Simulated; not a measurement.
# Be5PdB4Ni4Cd2, PBE: a self-consistent calculation at fixed positions

Program: an electronic-structure code (development build), plane waves with its own PAW datasets. The cell is a stack of two films. It was generated, and needn't be a real material.

## Input

Lengths are in Å, energies in eV and positions fractional. Keys for the starting density, mixing and convergence are left out.

```yaml
crystal:
  lattice:
    - [3.918305, -0.00552, 0.025929]
    - [1.055964, -3.621876, 0.008034]
    - [0.081048, -0.003639, 12.182757]
  atoms:
    - { symbol: Be, position: [0.270839, 0.52761, 0.256005] }
    - { symbol: Be, position: [0.209914, 0.133283, 0.245489] }
    - { symbol: Be, position: [0.029808, 0.467657, 0.095318] }
    - { symbol: Be, position: [0.713015, 0.621606, 0.243903] }
    - { symbol: Pd, position: [0.326132, 0.765946, 0.062425] }
    - { symbol: Be, position: [0.680266, 0.156843, 0.129633] }
    - { symbol: B, position: [0.390426, 0.643235, 0.35949] }
    - { symbol: B, position: [0.775459, 0.205701, 0.678235] }
    - { symbol: B, position: [0.876441, 0.184936, 0.491322] }
    - { symbol: B, position: [0.396445, 0.646044, 0.833984] }
    - { symbol: Ni, position: [0.36011, 0.170187, 0.444331] }
    - { symbol: Ni, position: [0.846889, 0.710541, 0.739819] }
    - { symbol: Ni, position: [0.884235, 0.607621, 0.432629] }
    - { symbol: Ni, position: [0.396177, 0.199952, 0.771995] }
    - { symbol: Cd, position: [0.335337, 0.696614, 0.609319] }
    - { symbol: Cd, position: [0.847815, 0.190773, 0.916836] }
kpoints:
  mp_grid: { grid: [5, 5, 2], shift: [0.5, 0.0, 0.0] }
magnetization:
  spin_polarized: false
scf:
  occupations: { method: fermi_dirac }
  lower_state_search: "off"
hamiltonian:
  pseudopotentials: { kind: paw }
  xc: pbe
basis:
  ecutwfc: 420
```

## Result

- Free energy: -47919.8862 eV per cell, -2994.9929 eV per atom (its zero depends on the PAW datasets)
- Energy extrapolated to zero smearing: -47919.8002 eV per cell
- Valence electrons: 152
- k-points at the start of the run: 26
- Spin: not polarised

Electrons near each atom are the smooth valence density's integral over a sphere (radii in Å: Be 1.31, Pd 1.40, B 1.15, Ni 1.38, Cd 1.40). The spheres may overlap, only waves up to 11 Å⁻¹ are summed, and the values aren't ionic charges.

| Atom | Electrons |
|---|---|
| Be 1 | 3.41 |
| Be 2 | 2.33 |
| Be 3 | 2.95 |
| Be 4 | 2.45 |
| Pd 5 | 17.54 |
| Be 6 | 2.08 |
| B 7 | 3.19 |
| B 8 | 2.93 |
| B 9 | 3.08 |
| B 10 | 2.81 |
| Ni 11 | 18.32 |
| Ni 12 | 18.31 |
| Ni 13 | 18.44 |
| Ni 14 | 18.52 |
| Cd 15 | 18.97 |
| Cd 16 | 18.88 |

Long-wave Fourier components of the smooth valence density, as its integral over the cell times exp(-iG·r), in electrons:

| h k l | d, Å | Re | Im |
|---|---|---|---|
| 0 0 1 | 12.182 | -15.0 | 31.8 |
| 0 0 2 | 6.091 | 10.2 | 12.2 |
| 0 0 3 | 4.061 | -3.83 | -40.1 |
| 1 0 0 | 3.760 | -7.80 | -10.6 |
| 0 1 0 | 3.620 | -4.18 | 8.56 |
| 1 0 1 | 3.606 | -3.69 | 5.37 |
| 1 0 -1 | 3.580 | 11.1 | 10.8 |
| 0 1 1 | 3.471 | 15.8 | -4.65 |
| 0 1 -1 | 3.470 | 10.5 | -12.2 |
| 1 0 2 | 3.218 | -18.6 | 5.15 |
| 1 0 -2 | 3.182 | 25.9 | -21.4 |
| 0 1 2 | 3.113 | 36.4 | 3.03 |
| 0 1 -2 | 3.111 | -34.0 | -5.04 |
| 1 1 0 | 3.076 | -10.2 | 1.31 |

This state isn't known to be the ground state.
